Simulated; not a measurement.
# Ba2YbReO6, r2SCAN: a self-consistent calculation at fixed positions

Program: an electronic-structure code (development build), plane waves with its own PAW datasets. The cell matches entry 1534227 of the Crystallography Open Database, at 1.037 times its volume per atom.

## Input

Lengths are in Å, energies in eV and positions fractional. Keys for the starting density, mixing and convergence are left out.

```yaml
crystal:
  lattice:
    - [0.0, 4.214996, 4.214996]
    - [4.214996, 0.0, 4.214996]
    - [4.214996, 4.214996, 0.0]
  atoms:
    - { symbol: Ba, position: [0.25, 0.25, 0.25] }
    - { symbol: Ba, position: [0.75, 0.75, 0.75] }
    - { symbol: Yb, position: [0.5, 0.5, 0.5] }
    - { symbol: Re, position: [0.0, 0.0, 0.0] }
    - { symbol: O, position: [0.75, 0.25, 0.25] }
    - { symbol: O, position: [0.25, 0.75, 0.25] }
    - { symbol: O, position: [0.25, 0.75, 0.75] }
    - { symbol: O, position: [0.75, 0.25, 0.75] }
    - { symbol: O, position: [0.25, 0.25, 0.75] }
    - { symbol: O, position: [0.75, 0.75, 0.25] }
kpoints:
  mp_grid: { grid: [4, 4, 4], shift: [0.0, 0.0, 0.0] }
magnetization:
  spin_polarized: false
scf:
  occupations: { method: fermi_dirac, width: 0.011 }
  lower_state_search: standard
hamiltonian:
  pseudopotentials: { kind: paw }
  xc: r2scan
basis:
  ecutwfc: 500
```

## Result

- Free energy: -40037.6625 eV per cell, -4003.7663 eV per atom (its zero depends on the PAW datasets)
- Energy extrapolated to zero smearing: -40037.6582 eV per cell
- Valence electrons: 95
- k-points at the start of the run: 8
- Spin: not polarised

Electrons near each atom are the smooth valence density's integral over a sphere (radii in Å: Ba 1.40, Yb 1.40, Re 1.40, O 0.95). The spheres may overlap, only waves up to 11 Å⁻¹ are summed, and the values aren't ionic charges.

| Atom | Electrons |
|---|---|
| Ba 1 | 7.35 |
| Ba 2 | 7.35 |
| Yb 3 | 22.68 |
| Re 4 | 13.48 |
| O 5 | 5.69 |
| O 6 | 5.69 |
| O 7 | 5.69 |
| O 8 | 5.69 |
| O 9 | 5.69 |
| O 10 | 5.69 |

Long-wave Fourier components of the smooth valence density, as its integral over the cell times exp(-iG·r), in electrons:

| h k l | d, Å | Re | Im |
|---|---|---|---|
| 0 0 1 | 4.867 | -8.81 | 0.00 |
| 0 1 0 | 4.867 | -8.81 | 0.00 |
| 1 0 0 | 4.867 | -8.81 | 0.00 |
| 1 1 1 | 4.867 | -8.81 | 0.00 |
| 0 1 1 | 4.215 | 29.4 | 0.00 |
| 1 0 1 | 4.215 | 29.4 | 0.00 |
| 1 1 0 | 4.215 | 29.4 | 0.00 |
| 0 1 -1 | 2.981 | 22.0 | 0.00 |
| 1 0 -1 | 2.981 | 22.0 | 0.00 |
| 1 1 2 | 2.981 | 22.0 | 0.00 |
| 1 2 1 | 2.981 | 22.0 | 0.00 |
| 1 -1 0 | 2.981 | 22.0 | 0.00 |
| 2 1 1 | 2.981 | 22.0 | 0.00 |
| 1 1 -1 | 2.542 | -8.07 | 0.00 |

This state isn't known to be the ground state.
